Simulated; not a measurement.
# Cr2O2Br2, PBEsol +U: a self-consistent calculation at fixed positions

Program: an electronic-structure code (development build), plane waves with its own PAW datasets. The cell is strained, with displaced atoms. It was generated, and needn't be a real material.

## Input

Lengths are in Å, energies in eV and positions fractional. Keys for the starting density, mixing and convergence are left out.

```yaml
crystal:
  lattice:
    - [3.889522, -0.010686, -0.008517]
    - [-0.008941, 3.263797, -0.00849]
    - [-0.018432, -0.021961, 8.329122]
  atoms:
    - { symbol: Cr, position: [0.220353, 0.301691, 0.102754] }
    - { symbol: Cr, position: [0.700774, 0.743893, 0.902781] }
    - { symbol: O, position: [0.255548, 0.781142, 0.974455] }
    - { symbol: O, position: [0.654799, 0.283787, 0.013606] }
    - { symbol: Br, position: [0.263105, 0.727628, 0.308281] }
    - { symbol: Br, position: [0.7151, 0.335005, 0.694856] }
kpoints:
  mp_grid: { grid: [5, 6, 2], shift: [0.0, 0.5, 0.0] }
magnetization:
  spin_polarized: true
scf:
  occupations: { method: fermi_dirac }
hamiltonian:
  pseudopotentials: { kind: paw }
  xc: pbesol
  hubbard:
    projectors: all-electron-ortho-atomic
    sites: [{ species: Cr, l: d, u_eff: 3.07 }]
    double_counting: amf
basis:
  ecutwfc: 420
```

## Result

- Free energy: -13295.8044 eV per cell, -2215.9674 eV per atom (its zero depends on the PAW datasets)
- Energy extrapolated to zero smearing: -13295.8043 eV per cell
- Valence electrons: 54
- k-points at the start of the run: 30
- Spin: collinear
- Total spin moment of the cell: about 0.0 μB

Electrons near each atom are the smooth valence density's integral over a sphere (radii in Å: Cr 1.40, O 0.95, Br 1.40). The spheres may overlap, only waves up to 11 Å⁻¹ are summed, and the values aren't ionic charges. The spin moments are the program's own, from other spheres that don't overlap.

| Atom | Electrons | Spin moment, μB |
|---|---|---|
| Cr 1 | 14.18 | 0.65 |
| Cr 2 | 14.55 | -0.63 |
| O 3 | 5.79 | 0.02 |
| O 4 | 5.84 | -0.02 |
| Br 5 | 6.26 | 0.04 |
| Br 6 | 6.28 | -0.04 |

Long-wave Fourier components of the smooth valence density, as its integral over the cell times exp(-iG·r), in electrons:

| h k l | d, Å | Re | Im |
|---|---|---|---|
| 0 0 1 | 8.329 | 28.2 | 0.13 |
| 0 0 2 | 4.165 | 10.0 | 0.64 |
| 1 0 0 | 3.889 | -5.57 | -1.30 |
| 1 0 -1 | 3.530 | 13.7 | 2.40 |
| 1 0 1 | 3.518 | -20.8 | -3.93 |
| 0 1 0 | 3.264 | -5.81 | 0.98 |
| 0 1 -1 | 3.044 | 4.54 | -0.40 |
| 0 1 1 | 3.033 | -8.82 | 1.17 |
| 1 0 -2 | 2.849 | 8.98 | 3.48 |
| 1 0 2 | 2.836 | -13.8 | -3.66 |
| 0 0 3 | 2.776 | 6.63 | 1.04 |
| 0 1 -2 | 2.575 | 19.9 | -2.74 |
| 0 1 2 | 2.562 | -19.6 | 3.48 |
| 1 -1 0 | 2.507 | 5.31 | 1.85 |

This state isn't known to be the ground state.
